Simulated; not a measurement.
# Na3Sc3O6, r2SCAN: a self-consistent calculation at fixed positions

Program: an electronic-structure code (development build), plane waves with its own PAW datasets. The cell is a slab in vacuum. It was generated, and needn't be a real material.

## Input

Lengths are in Å, energies in eV and positions fractional. Keys for the starting density, mixing and convergence are left out.

```yaml
crystal:
  lattice:
    - [5.522703, 0.0, 0.0]
    - [-1.06822, -3.065036, 0.0]
    - [0.0, 0.0, 24.44426457]
  atoms:
    - { symbol: Na, position: [0.49707, 0.56732, 0.34772983] }
    - { symbol: Na, position: [0.456493, 0.072018, 0.45891418] }
    - { symbol: Na, position: [0.35806, 0.576759, 0.56480302] }
    - { symbol: Sc, position: [0.949937, 0.300399, 0.39930781] }
    - { symbol: Sc, position: [0.922028, 0.893915, 0.50800188] }
    - { symbol: Sc, position: [0.85956, 0.377241, 0.61993836] }
    - { symbol: O, position: [0.728604, 0.752418, 0.42753033] }
    - { symbol: O, position: [0.681023, 0.209827, 0.54415673] }
    - { symbol: O, position: [0.631899, 0.758553, 0.65227017] }
    - { symbol: O, position: [0.194969, 0.910458, 0.37285774] }
    - { symbol: O, position: [0.135769, 0.468129, 0.48521457] }
    - { symbol: O, position: [0.092222, 0.990927, 0.59563493] }
kpoints:
  mp_grid: { grid: [4, 6, 1], shift: [0.5, 0.0, 0.0] }
magnetization:
  spin_polarized: false
scf:
  occupations: { method: fermi_dirac, width: 0.0963 }
  lower_state_search: "off"
hamiltonian:
  pseudopotentials: { kind: paw }
  xc: r2scan
efield:
  axis: 3
  dipole_correction: true
basis:
  ecutwfc: 500
```

## Result

- Free energy: -14313.8755 eV per cell, -1192.8230 eV per atom (its zero depends on the PAW datasets)
- Energy extrapolated to zero smearing: -14313.7957 eV per cell
- Valence electrons: 96
- k-points at the start of the run: 12
- Spin: not polarised

Electrons near each atom are the smooth valence density's integral over a sphere (radii in Å: Na 1.40, Sc 1.40, O 0.95). The spheres may overlap, only waves up to 11 Å⁻¹ are summed, and the values aren't ionic charges.

| Atom | Electrons |
|---|---|
| Na 1 | 8.40 |
| Na 2 | 8.58 |
| Na 3 | 8.63 |
| Sc 4 | 9.92 |
| Sc 5 | 10.03 |
| Sc 6 | 9.83 |
| O 7 | 5.79 |
| O 8 | 5.72 |
| O 9 | 5.52 |
| O 10 | 5.65 |
| O 11 | 5.77 |
| O 12 | 5.71 |

Long-wave Fourier components of the smooth valence density, as its integral over the cell times exp(-iG·r), in electrons:

| h k l | d, Å | Re | Im |
|---|---|---|---|
| 0 0 1 | 24.444 | -79.1 | -1.97 |
| 0 0 2 | 12.222 | 39.4 | 2.09 |
| 0 0 3 | 8.148 | -0.55 | -0.21 |
| 0 0 4 | 6.111 | -18.2 | -2.08 |
| 1 0 0 | 5.215 | 4.32 | 7.15 |
| 1 0 1 | 5.100 | -11.8 | -2.10 |
| 1 0 -1 | 5.100 | 0.77 | -8.00 |
| 0 0 5 | 4.889 | 14.4 | 2.84 |
| 1 0 2 | 4.797 | 13.5 | -2.85 |
| 1 0 -2 | 4.797 | 0.33 | 3.75 |
| 1 0 3 | 4.392 | -4.84 | 3.88 |
| 1 0 -3 | 4.392 | -4.58 | 2.39 |
| 0 0 6 | 4.074 | -0.23 | -1.23 |
| 1 0 4 | 3.967 | -9.63 | -1.02 |

This state isn't known to be the ground state.
